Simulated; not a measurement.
# Ca2Si4O10, PBE: a self-consistent calculation at fixed positions

Program: an electronic-structure code (development build), plane waves with its own PAW datasets. The cell is a crystal's, with a point defect. It was generated, and needn't be a real material.

## Input

Lengths are in Å, energies in eV and positions fractional. Keys for the starting density, mixing and convergence are left out.

```yaml
crystal:
  lattice:
    - [-6.593131, 0.01013, -0.038717]
    - [-1.233656, -4.216814, 2.865322]
    - [-1.246648, 4.246801, 2.902925]
  atoms:
    - { symbol: Ca, position: [0.757675, 0.830333, 0.640517] }
    - { symbol: Ca, position: [0.228591, 0.178925, 0.323523] }
    - { symbol: Si, position: [0.510186, 0.49371, 0.002184] }
    - { symbol: Si, position: [0.990098, 0.516827, 0.992064] }
    - { symbol: O, position: [0.240699, 0.812754, 0.687424] }
    - { symbol: Si, position: [0.750546, 0.184488, 0.322491] }
    - { symbol: Si, position: [0.261226, 0.425798, 0.063308] }
    - { symbol: O, position: [0.757783, 0.535542, 0.938534] }
    - { symbol: O, position: [0.093568, 0.122152, 0.759171] }
    - { symbol: O, position: [0.404525, 0.747751, 0.373993] }
    - { symbol: O, position: [0.921413, 0.882549, 0.254048] }
    - { symbol: O, position: [0.570643, 0.285638, 0.640572] }
    - { symbol: O, position: [0.611996, 0.193313, 0.091765] }
    - { symbol: O, position: [0.90338, 0.395705, 0.285367] }
    - { symbol: O, position: [0.400042, 0.815394, 0.89415] }
    - { symbol: O, position: [0.107916, 0.593212, 0.682614] }
kpoints:
  mp_grid: { grid: [3, 4, 4], shift: [0.5, 0.0, 0.5] }
magnetization:
  spin_polarized: false
scf:
  occupations: { method: fermi_dirac }
  lower_state_search: "off"
hamiltonian:
  pseudopotentials: { kind: paw }
  xc: pbe
basis:
  ecutwfc: 420
```

## Result

- Free energy: -11840.3774 eV per cell, -740.0236 eV per atom (its zero depends on the PAW datasets)
- Energy extrapolated to zero smearing: -11840.2904 eV per cell
- Valence electrons: 96
- k-points at the start of the run: 24
- Spin: not polarised

Electrons near each atom are the smooth valence density's integral over a sphere (radii in Å: Ca 1.40, Si 1.40, O 0.95). The spheres may overlap, only waves up to 11 Å⁻¹ are summed, and the values aren't ionic charges.

| Atom | Electrons |
|---|---|
| Ca 1 | 8.67 |
| Ca 2 | 9.02 |
| Si 3 | 6.31 |
| Si 4 | 6.17 |
| O 5 | 5.49 |
| Si 6 | 6.76 |
| Si 7 | 4.65 |
| O 8 | 6.01 |
| O 9 | 5.65 |
| O 10 | 5.64 |
| O 11 | 5.93 |
| O 12 | 5.89 |
| O 13 | 5.90 |
| O 14 | 5.92 |
| O 15 | 5.62 |
| O 16 | 5.72 |

Long-wave Fourier components of the smooth valence density, as its integral over the cell times exp(-iG·r), in electrons:

| h k l | d, Å | Re | Im |
|---|---|---|---|
| 1 0 0 | 6.072 | 1.92 | -0.83 |
| 0 0 1 | 4.795 | -0.83 | 3.16 |
| 0 1 0 | 4.755 | -0.46 | 2.22 |
| 1 0 1 | 4.543 | -1.40 | 2.22 |
| 1 1 0 | 4.511 | 0.74 | -4.44 |
| 0 1 -1 | 4.232 | 5.40 | -2.39 |
| 1 1 -1 | 3.473 | 2.51 | -6.46 |
| 1 -1 1 | 3.471 | -1.57 | -6.35 |
| 1 0 -1 | 3.283 | -5.95 | 6.11 |
| 1 -1 0 | 3.269 | -4.11 | -4.42 |
| 1 1 1 | 3.126 | -0.13 | -1.12 |
| 2 0 1 | 3.048 | 18.2 | -2.96 |
| 2 1 0 | 3.039 | -20.1 | -4.00 |
| 2 0 0 | 3.036 | -6.59 | -0.81 |

This state isn't known to be the ground state.
